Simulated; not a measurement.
# O4Pt2, a composed functional: a self-consistent calculation at fixed positions

Program: an electronic-structure code (development build), plane waves with its own PAW datasets. The cell is strained, with displaced atoms. It was generated, and needn't be a real material.

## Input

Lengths are in Å, energies in eV and positions fractional. Keys for the starting density, mixing and convergence are left out.

```yaml
crystal:
  lattice:
    - [3.033158, 0.000126, -4.14608]
    - [-1.489147, 2.634955, 0.020356]
    - [3.01378, 0.052037, 4.131643]
  atoms:
    - { symbol: O, position: [0.048278, 0.704948, 0.281773] }
    - { symbol: O, position: [0.539184, 0.601105, 0.774824] }
    - { symbol: O, position: [0.46405, 0.344621, 0.221402] }
    - { symbol: O, position: [0.951957, 0.345312, 0.692] }
    - { symbol: Pt, position: [0.990556, 0.984485, 0.971677] }
    - { symbol: Pt, position: [0.480256, 0.032227, 0.496096] }
kpoints:
  mp_grid: { grid: [4, 7, 4], shift: [0.0, 0.0, 0.0] }
magnetization:
  spin_polarized: false
scf:
  occupations: { method: tetrahedron }
  lower_state_search: "off"
hamiltonian:
  pseudopotentials: { kind: paw }
  xc: { exchange: r2scan, correlation: pbe }
basis:
  ecutwfc: 500
```

## Result

- Free energy: -27336.0926 eV per cell, -4556.0154 eV per atom (its zero depends on the PAW datasets)
- Valence electrons: 60
- k-points at the start of the run: 58
- Spin: not polarised

Electrons near each atom are the smooth valence density's integral over a sphere (radii in Å: O 0.95, Pt 1.40). The spheres may overlap, only waves up to 11 Å⁻¹ are summed, and the values aren't ionic charges.

| Atom | Electrons |
|---|---|
| O 1 | 5.73 |
| O 2 | 5.84 |
| O 3 | 5.72 |
| O 4 | 5.71 |
| Pt 5 | 17.42 |
| Pt 6 | 17.93 |

Long-wave Fourier components of the smooth valence density, as the integral over the cell of the density times exp(-iG·r), in electrons:

| h k l | d, Å | Re | Im |
|---|---|---|---|
| 0 0 1 | 4.462 | -1.36 | 1.86 |
| 1 0 0 | 4.453 | -0.09 | -0.78 |
| 1 0 -1 | 4.139 | 27.3 | -0.30 |
| 1 -1 0 | 2.854 | 1.92 | -5.84 |
| 0 1 -1 | 2.830 | -0.94 | 3.77 |
| 0 1 0 | 2.647 | 9.77 | -1.37 |
| 1 0 1 | 2.645 | 10.9 | 3.23 |
| 1 -1 1 | 2.606 | 10.8 | 4.02 |
| 1 0 -2 | 2.448 | -0.03 | -2.25 |
| 2 0 -1 | 2.444 | 0.32 | -2.56 |
| 1 -1 -1 | 2.243 | 25.6 | 0.18 |
| 0 0 2 | 2.231 | 2.65 | 1.98 |
| 2 0 0 | 2.227 | 26.7 | 2.63 |
| 1 1 -1 | 2.217 | 3.96 | -0.25 |

This state isn't known to be the ground state.
